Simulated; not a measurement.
# Rh4Lu4Si4, r2SCAN: a self-consistent calculation at fixed positions

Program: an electronic-structure code (development build), plane waves with its own PAW datasets. The cell is strained, with displaced atoms. It was generated, and needn't be a real material.

## Input

Lengths are in Å, energies in eV and positions fractional. Keys for the starting density, mixing and convergence are left out.

```yaml
crystal:
  lattice:
    - [6.609094, 0.019166, -0.06642]
    - [0.011876, 4.166344, -0.071253]
    - [-0.073111, -0.126574, 7.330949]
  atoms:
    - { symbol: Rh, position: [0.148056, 0.228817, 0.571106] }
    - { symbol: Rh, position: [0.333606, 0.726091, 0.063326] }
    - { symbol: Rh, position: [0.657405, 0.257034, 0.914114] }
    - { symbol: Rh, position: [0.842676, 0.798715, 0.451678] }
    - { symbol: Lu, position: [0.491507, 0.260294, 0.329348] }
    - { symbol: Lu, position: [0.009156, 0.756542, 0.834823] }
    - { symbol: Lu, position: [0.027134, 0.280948, 0.191683] }
    - { symbol: Lu, position: [0.485711, 0.743138, 0.695584] }
    - { symbol: Si, position: [0.799598, 0.269315, 0.596531] }
    - { symbol: Si, position: [0.717416, 0.783296, 0.102802] }
    - { symbol: Si, position: [0.267283, 0.270155, 0.896041] }
    - { symbol: Si, position: [0.209935, 0.75446, 0.371896] }
kpoints:
  mp_grid: { grid: [3, 4, 3], shift: [0.0, 0.0, 0.0] }
magnetization:
  spin_polarized: false
scf:
  occupations: { method: cold, width: 0.2366 }
  lower_state_search: "off"
hamiltonian:
  pseudopotentials: { kind: paw }
  xc: r2scan
basis:
  ecutwfc: 500
```

## Result

- Free energy: -87203.9914 eV per cell, -7266.9993 eV per atom (its zero depends on the PAW datasets)
- Energy extrapolated to zero smearing: -87203.9967 eV per cell
- Valence electrons: 184
- k-points at the start of the run: 19
- Spin: not polarised

Electrons near each atom are the smooth valence density's integral over a sphere (radii in Å: Rh 1.40, Lu 1.40, Si 1.40). The spheres may overlap, only waves up to 11 Å⁻¹ are summed, and the values aren't ionic charges.

| Atom | Electrons |
|---|---|
| Rh 1 | 16.58 |
| Rh 2 | 16.66 |
| Rh 3 | 16.44 |
| Rh 4 | 16.57 |
| Lu 5 | 22.99 |
| Lu 6 | 23.10 |
| Lu 7 | 23.09 |
| Lu 8 | 22.99 |
| Si 9 | 3.98 |
| Si 10 | 3.52 |
| Si 11 | 3.90 |
| Si 12 | 3.79 |

Long-wave Fourier components of the smooth valence density, as its integral over the cell times exp(-iG·r), in electrons:

| h k l | d, Å | Re | Im |
|---|---|---|---|
| 0 0 1 | 7.327 | 0.30 | 3.42 |
| 1 0 0 | 6.608 | 2.05 | -8.49 |
| 1 0 -1 | 4.956 | 9.55 | -0.87 |
| 1 0 1 | 4.859 | 1.48 | -5.58 |
| 0 1 0 | 4.164 | -2.06 | -0.24 |
| 0 1 -1 | 3.675 | 37.2 | 2.39 |
| 0 0 2 | 3.663 | -14.6 | 7.59 |
| 0 1 1 | 3.568 | -50.9 | 10.2 |
| 1 1 0 | 3.531 | 3.10 | 4.13 |
| 1 -1 0 | 3.515 | 3.51 | 3.79 |
| 2 0 0 | 3.304 | 47.6 | -4.22 |
| 1 1 -1 | 3.232 | 22.8 | -7.97 |
| 1 0 -2 | 3.231 | 28.6 | 7.79 |
| 1 -1 1 | 3.192 | -30.0 | -3.39 |

This state isn't known to be the ground state.
